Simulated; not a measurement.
# Y3Hg3As2, r2SCAN: a self-consistent calculation at fixed positions

Program: an electronic-structure code (development build), plane waves with its own PAW datasets. The cell is a known structure type with other elements put in, then strained and with its atoms displaced. It was generated, and needn't be a real material.

## Input

Lengths are in Å, energies in eV and positions fractional. Keys for the starting density, mixing and convergence are left out.

```yaml
crystal:
  lattice:
    - [2.936558, 5.067413, -0.003409]
    - [-2.949064, 5.074634, 0.012328]
    - [-2.963592, 1.700066, 6.936967]
  atoms:
    - { symbol: "Y", position: [0.517705, 0.937224, 0.502706] }
    - { symbol: Hg, position: [0.509471, 0.448891, 0.007625] }
    - { symbol: Hg, position: [0.990899, 0.493516, 0.030373] }
    - { symbol: Hg, position: [0.523429, 0.932516, 0.018647] }
    - { symbol: "Y", position: [0.092031, 0.815015, 0.304838] }
    - { symbol: "Y", position: [0.88737, 0.172789, 0.744546] }
    - { symbol: As, position: [0.760404, 0.41995, 0.266874] }
    - { symbol: As, position: [0.232014, 0.493032, 0.739874] }
kpoints:
  mp_grid: { grid: [4, 4, 3], shift: [0.5, 0.5, 0.0] }
magnetization:
  spin_polarized: false
scf:
  occupations: { method: fermi_dirac, width: 0.0216 }
  lower_state_search: "off"
hamiltonian:
  pseudopotentials: { kind: paw }
  xc: r2scan
basis:
  ecutwfc: 500
```

## Result

- Free energy: -62790.7223 eV per cell, -7848.8403 eV per atom (its zero depends on the PAW datasets)
- Energy extrapolated to zero smearing: -62790.7182 eV per cell
- Valence electrons: 123
- k-points at the start of the run: 24
- Spin: not polarised

Electrons near each atom are the smooth valence density's integral over a sphere (radii in Å: Y 1.40, Hg 1.40, As 1.40). The spheres may overlap, only waves up to 11 Å⁻¹ are summed, and the values aren't ionic charges.

| Atom | Electrons |
|---|---|
| Y 1 | 8.73 |
| Hg 2 | 18.90 |
| Hg 3 | 18.91 |
| Hg 4 | 18.82 |
| Y 5 | 8.78 |
| Y 6 | 8.70 |
| As 7 | 14.49 |
| As 8 | 14.13 |

Long-wave Fourier components of the smooth valence density, as its integral over the cell times exp(-iG·r), in electrons:

| h k l | d, Å | Re | Im |
|---|---|---|---|
| 0 0 1 | 6.928 | 38.9 | -5.69 |
| 0 1 1 | 4.956 | -14.7 | -2.41 |
| 1 0 0 | 4.935 | -9.29 | 6.12 |
| 1 1 0 | 4.925 | -6.61 | -1.58 |
| 1 0 -1 | 4.574 | -27.5 | 4.22 |
| 0 1 0 | 4.565 | -26.4 | -2.44 |
| 1 1 1 | 4.561 | -28.5 | -2.67 |
| 0 1 2 | 3.648 | 5.37 | 14.3 |
| 1 0 1 | 3.627 | 5.15 | 3.40 |
| 1 1 -1 | 3.626 | 5.91 | 1.56 |
| 0 0 2 | 3.464 | 14.2 | -5.62 |
| 1 0 -2 | 3.224 | -28.1 | 0.62 |
| 1 1 2 | 3.217 | -28.3 | 6.42 |
| 0 1 -1 | 3.212 | -23.0 | -3.31 |

This state isn't known to be the ground state.
